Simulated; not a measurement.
# Lu2Si2O7, BLYP: a self-consistent calculation at fixed positions

Program: an electronic-structure code (development build), plane waves with its own PAW datasets. The cell is a slab in vacuum. It was generated, and needn't be a real material.

## Input

Lengths are in Å, energies in eV and positions fractional. Keys for the starting density, mixing and convergence are left out.

```yaml
crystal:
  lattice:
    - [5.602811, 0.0, 0.0]
    - [-1.653466, 5.519274, 0.0]
    - [0.0, 0.0, 20.83867056]
  atoms:
    - { symbol: Lu, position: [0.44402, 0.841465, 0.5921045] }
    - { symbol: Lu, position: [0.836392, 0.445076, 0.58818866] }
    - { symbol: Si, position: [0.29117, 0.302521, 0.49697427] }
    - { symbol: Si, position: [0.826126, 0.837752, 0.45624991] }
    - { symbol: O, position: [0.060321, 0.059768, 0.47330019] }
    - { symbol: O, position: [0.420592, 0.41725, 0.42752929] }
    - { symbol: O, position: [0.719466, 0.728045, 0.52510459] }
    - { symbol: O, position: [0.505915, 0.19369, 0.53973576] }
    - { symbol: O, position: [0.924907, 0.612116, 0.4078955] }
    - { symbol: O, position: [0.64163, 0.91826, 0.4102321] }
    - { symbol: O, position: [0.199567, 0.50384, 0.54258413] }
kpoints:
  mp_grid: { grid: [4, 3, 1], shift: [0.5, 0.5, 0.0] }
magnetization:
  spin_polarized: false
scf:
  occupations: { method: fermi_dirac }
  lower_state_search: "off"
hamiltonian:
  pseudopotentials: { kind: paw }
  xc: blyp
efield:
  axis: 3
  dipole_correction: true
  amplitude: 0.23
basis:
  ecutwfc: 420
```

## Result

- Free energy: -34777.9973 eV per cell, -3161.6361 eV per atom (its zero depends on the PAW datasets)
- Energy extrapolated to zero smearing: -34777.8028 eV per cell
- Valence electrons: 100
- k-points at the start of the run: 6
- Spin: not polarised

Electrons near each atom are the smooth valence density's integral over a sphere (radii in Å: Lu 1.40, Si 1.40, O 0.95). The spheres may overlap, only waves up to 11 Å⁻¹ are summed, and the values aren't ionic charges.

| Atom | Electrons |
|---|---|
| Lu 1 | 22.74 |
| Lu 2 | 22.79 |
| Si 3 | 6.03 |
| Si 4 | 6.96 |
| O 5 | 5.94 |
| O 6 | 5.53 |
| O 7 | 5.84 |
| O 8 | 5.76 |
| O 9 | 5.34 |
| O 10 | 5.59 |
| O 11 | 5.81 |

Long-wave Fourier components of the smooth valence density, as its integral over the cell times exp(-iG·r), in electrons:

| h k l | d, Å | Re | Im |
|---|---|---|---|
| 0 0 1 | 20.839 | -88.0 | 19.0 |
| 0 0 2 | 10.419 | 56.4 | -31.2 |
| 0 0 3 | 6.946 | -16.8 | 33.4 |
| 0 1 0 | 5.519 | -11.5 | 12.6 |
| 1 0 0 | 5.367 | -11.8 | 13.4 |
| 0 1 1 | 5.335 | 6.50 | -14.6 |
| 0 1 -1 | 5.335 | 13.2 | -5.28 |
| 0 0 4 | 5.210 | -18.1 | -26.2 |
| 1 0 1 | 5.197 | 7.36 | -16.9 |
| 1 0 -1 | 5.197 | 12.4 | -5.04 |
| 0 1 2 | 4.877 | 0.03 | 11.5 |
| 0 1 -2 | 4.877 | -10.9 | -5.14 |
| 1 0 2 | 4.771 | -0.43 | 14.6 |
| 1 0 -2 | 4.771 | -9.19 | -5.18 |

This state isn't known to be the ground state.
